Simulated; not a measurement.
# P3B2, r2SCAN: a self-consistent calculation at fixed positions

Program: an electronic-structure code (development build), plane waves with its own PAW datasets. The cell is a crystal's, with a point defect. It was generated, and needn't be a real material.

## Input

Lengths are in Å, energies in eV and positions fractional. Keys for the starting density, mixing and convergence are left out.

```yaml
crystal:
  lattice:
    - [-4.94449, 2.457676, 2.469187]
    - [2.478319, 0.005847, 2.475488]
    - [2.482242, 2.475745, 0.001925]
  atoms:
    - { symbol: P, position: [0.089653, 0.385914, 0.357918] }
    - { symbol: P, position: [0.601892, 0.891693, 0.864402] }
    - { symbol: B, position: [0.980341, 0.994524, 0.012084] }
    - { symbol: B, position: [0.496604, 0.515078, 0.440777] }
    - { symbol: P, position: [0.33169, 0.07961, 0.097349] }
kpoints:
  mp_grid: { grid: [3, 6, 6], shift: [0.0, 0.0, 0.0] }
magnetization:
  spin_polarized: false
scf:
  occupations: { method: fermi_dirac, width: 0.0791 }
  lower_state_search: "off"
hamiltonian:
  pseudopotentials: { kind: paw }
  xc: r2scan
basis:
  ecutwfc: 500
```

## Result

- Free energy: -2585.3423 eV per cell, -517.0685 eV per atom (its zero depends on the PAW datasets)
- Energy extrapolated to zero smearing: -2585.3161 eV per cell
- Valence electrons: 21
- k-points at the start of the run: 56
- Spin: not polarised

Electrons near each atom are the smooth valence density's integral over a sphere (radii in Å: P 1.39, B 1.15). The spheres may overlap, only waves up to 11 Å⁻¹ are summed, and the values aren't ionic charges.

| Atom | Electrons |
|---|---|
| P 1 | 4.95 |
| P 2 | 4.98 |
| B 3 | 2.97 |
| B 4 | 3.04 |
| P 5 | 5.27 |

Long-wave Fourier components of the smooth valence density, as its integral over the cell times exp(-iG·r), in electrons:

| h k l | d, Å | Re | Im |
|---|---|---|---|
| 1 0 0 | 5.699 | -1.69 | -2.74 |
| 1 -1 -1 | 2.991 | 1.01 | -0.84 |
| 0 0 1 | 2.983 | 1.56 | -1.63 |
| 0 1 0 | 2.983 | 1.57 | -0.66 |
| 0 1 1 | 2.862 | 3.21 | 1.99 |
| 1 0 -1 | 2.859 | 2.27 | 1.29 |
| 1 -1 0 | 2.853 | 1.66 | 1.62 |
| 2 0 0 | 2.849 | 2.79 | -1.13 |
| 2 -1 -1 | 2.476 | -1.16 | -0.84 |
| 1 1 0 | 2.473 | -1.07 | -0.72 |
| 1 0 1 | 2.470 | -1.12 | -0.61 |
| 2 0 -1 | 2.271 | -0.67 | 0.79 |
| 1 1 1 | 2.271 | -0.78 | -0.12 |
| 2 -1 0 | 2.265 | -0.69 | 0.40 |

This state isn't known to be the ground state.
